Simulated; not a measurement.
# Fe4C4O12, PBE +U: a self-consistent calculation at fixed positions

Program: an electronic-structure code (development build), plane waves with its own PAW datasets. The cell matches entry 9016599 of the Crystallography Open Database, at 1.020 times its volume per atom.

## Input

Lengths are in Å, energies in eV and positions fractional. Keys for the starting density, mixing and convergence are left out.

```yaml
crystal:
  lattice:
    - [2.30260771, 1.32941245, 4.79478925]
    - [-4.60521543, 2.6588249, 9.5895785]
    - [0.0, -2.6588249, 4.79478925]
  atoms:
    - { symbol: Fe, position: [0.0, 0.0, 0.0] }
    - { symbol: Fe, position: [0.0, 0.5, 0.0] }
    - { symbol: Fe, position: [0.5, 0.25, 0.5] }
    - { symbol: Fe, position: [0.5, 0.75, 0.5] }
    - { symbol: C, position: [0.25, 0.125, 0.25] }
    - { symbol: C, position: [0.25, 0.625, 0.25] }
    - { symbol: C, position: [0.75, 0.375, 0.75] }
    - { symbol: C, position: [0.75, 0.875, 0.75] }
    - { symbol: O, position: [0.5277, 0.48615, 0.25] }
    - { symbol: O, position: [0.5277, 0.98615, 0.25] }
    - { symbol: O, position: [0.25, 0.26385, 0.9723] }
    - { symbol: O, position: [0.25, 0.76385, 0.9723] }
    - { symbol: O, position: [0.9723, 0.125, 0.5277] }
    - { symbol: O, position: [0.9723, 0.625, 0.5277] }
    - { symbol: O, position: [0.4723, 0.01385, 0.75] }
    - { symbol: O, position: [0.4723, 0.51385, 0.75] }
    - { symbol: O, position: [0.75, 0.23615, 0.0277] }
    - { symbol: O, position: [0.75, 0.73615, 0.0277] }
    - { symbol: O, position: [0.0277, 0.375, 0.4723] }
    - { symbol: O, position: [0.0277, 0.875, 0.4723] }
kpoints:
  mp_grid: { grid: [5, 3, 5], shift: [0.5, 0.5, 0.5] }
magnetization:
  spin_polarized: true
scf:
  occupations: { method: fermi_dirac }
hamiltonian:
  pseudopotentials: { kind: paw }
  xc: pbe
  hubbard:
    projectors: all-electron-ortho-atomic
    sites: [{ species: Fe, l: d, u_eff: 5.9 }]
basis:
  ecutwfc: 420
```

## Result

- Free energy: -25723.5995 eV per cell, -1286.1800 eV per atom (its zero depends on the PAW datasets)
- Energy extrapolated to zero smearing: -25723.5995 eV per cell
- Valence electrons: 152
- k-points at the start of the run: 38 (the crystal's symmetry wasn't imposed)
- Spin: collinear
- Total spin moment of the cell: about 0.0 μB

Electrons near each atom are the smooth valence density's integral over a sphere (radii in Å: Fe 1.40, C 1.06, O 0.95). The spheres may overlap, only waves up to 11 Å⁻¹ are summed, and the values aren't ionic charges. The spin moments are the program's own, from other spheres that don't overlap.

| Atom | Electrons | Spin moment, μB |
|---|---|---|
| Fe 1 | 15.64 | 3.43 |
| Fe 2 | 15.64 | 3.43 |
| Fe 3 | 15.64 | -3.43 |
| Fe 4 | 15.64 | -3.43 |
| C 5 | 6.06 | 0.00 |
| C 6 | 6.06 | 0.00 |
| C 7 | 6.06 | 0.00 |
| C 8 | 6.06 | 0.00 |
| O 9 | 6.05 | 0.00 |
| O 10 | 6.05 | 0.00 |
| O 11 | 6.05 | 0.00 |
| O 12 | 6.05 | 0.00 |
| O 13 | 6.04 | 0.00 |
| O 14 | 6.04 | 0.00 |
| O 15 | 6.05 | 0.00 |
| O 16 | 6.05 | 0.00 |
| O 17 | 6.05 | 0.00 |
| O 18 | 6.05 | 0.00 |
| O 19 | 6.04 | 0.00 |
| O 20 | 6.04 | 0.00 |

Long-wave Fourier components of the smooth valence density, as its integral over the cell times exp(-iG·r), in electrons:

| h k l | d, Å | Re | Im |
|---|---|---|---|
| 1 2 0 | 3.488 | 26.8 | 0.00 |
| 1 0 1 | 3.488 | 26.6 | 0.00 |
| 0 2 1 | 3.488 | 26.8 | 0.00 |
| 1 2 2 | 2.671 | 60.0 | 0.00 |
| 1 4 1 | 2.671 | 60.4 | 0.00 |
| 2 2 1 | 2.671 | 60.0 | 0.00 |
| 2 4 2 | 2.397 | -11.7 | 0.00 |
| 2 4 1 | 2.333 | 0.30 | 0.00 |
| 1 4 2 | 2.333 | -0.30 | 0.00 |
| 0 2 -1 | 2.303 | 24.9 | 0.00 |
| 1 0 -1 | 2.303 | 25.0 | 0.00 |
| 1 -2 0 | 2.303 | 24.9 | 0.00 |
| 1 4 0 | 2.076 | -29.4 | 0.00 |
| 1 0 2 | 2.076 | 29.6 | 0.00 |

This state isn't known to be the ground state.
